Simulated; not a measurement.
# Sb4Ag2Nd2, a composed functional: a self-consistent calculation at fixed positions

Program: an electronic-structure code (development build), plane waves with its own PAW datasets. The cell is a known structure type with other elements put in, at an estimated volume. It was generated, and needn't be a real material.

## Input

Lengths are in Å, energies in eV and positions fractional. Keys for the starting density, mixing and convergence are left out.

```yaml
crystal:
  lattice:
    - [4.16993, 0.0, 0.0]
    - [0.0, 4.210984, 0.0]
    - [0.0, 0.0, 10.914302]
  atoms:
    - { symbol: Sb, position: [0.25, 0.25, 0.1793] }
    - { symbol: Sb, position: [0.75, 0.75, 0.8207] }
    - { symbol: Ag, position: [0.25, 0.75, 0.0001] }
    - { symbol: Ag, position: [0.75, 0.25, 0.9999] }
    - { symbol: Nd, position: [0.25, 0.25, 0.7301] }
    - { symbol: Nd, position: [0.75, 0.75, 0.2699] }
    - { symbol: Sb, position: [0.25, 0.75, 0.4955] }
    - { symbol: Sb, position: [0.75, 0.25, 0.5045] }
kpoints:
  mp_grid: { grid: [4, 4, 2], shift: [0.5, 0.5, 0.5] }
magnetization:
  spin_polarized: false
scf:
  occupations: { method: fermi_dirac }
  lower_state_search: "off"
hamiltonian:
  pseudopotentials: { kind: paw }
  xc: { exchange: { b88: 0.46, rpw86: 0.54 }, correlation: lyp }
basis:
  ecutwfc: 420
```

## Result

- Free energy: -56048.7329 eV per cell, -7006.0916 eV per atom (its zero depends on the PAW datasets)
- Energy extrapolated to zero smearing: -56048.2242 eV per cell
- Valence electrons: 126
- k-points at the start of the run: 4
- Spin: not polarised

Electrons near each atom are the smooth valence density's integral over a sphere (radii in Å: Sb 1.40, Ag 1.40, Nd 1.40). The spheres may overlap, only waves up to 11 Å⁻¹ are summed, and the values aren't ionic charges.

| Atom | Electrons |
|---|---|
| Sb 1 | 13.34 |
| Sb 2 | 13.34 |
| Ag 3 | 18.14 |
| Ag 4 | 18.14 |
| Nd 5 | 11.61 |
| Nd 6 | 11.61 |
| Sb 7 | 13.28 |
| Sb 8 | 13.28 |

Long-wave Fourier components of the smooth valence density, as its integral over the cell times exp(-iG·r), in electrons:

| h k l | d, Å | Re | Im |
|---|---|---|---|
| 0 0 1 | 10.914 | 17.2 | 0.00 |
| 0 0 2 | 5.457 | 21.4 | 0.00 |
| 0 1 1 | 3.929 | -1.70 | 0.00 |
| 0 1 -1 | 3.929 | 1.70 | 0.00 |
| 1 0 1 | 3.895 | -3.00 | 0.00 |
| 1 0 -1 | 3.895 | 3.00 | 0.00 |
| 0 0 3 | 3.638 | -5.94 | 0.00 |
| 0 1 2 | 3.334 | -19.8 | 0.00 |
| 0 1 -2 | 3.334 | 19.8 | 0.00 |
| 1 0 2 | 3.313 | -17.6 | 0.00 |
| 1 0 -2 | 3.313 | 17.6 | 0.00 |
| 1 1 0 | 2.963 | 12.4 | 0.00 |
| 1 -1 0 | 2.963 | -12.4 | 0.00 |
| 1 1 1 | 2.860 | 1.45 | 0.00 |

This state isn't known to be the ground state.
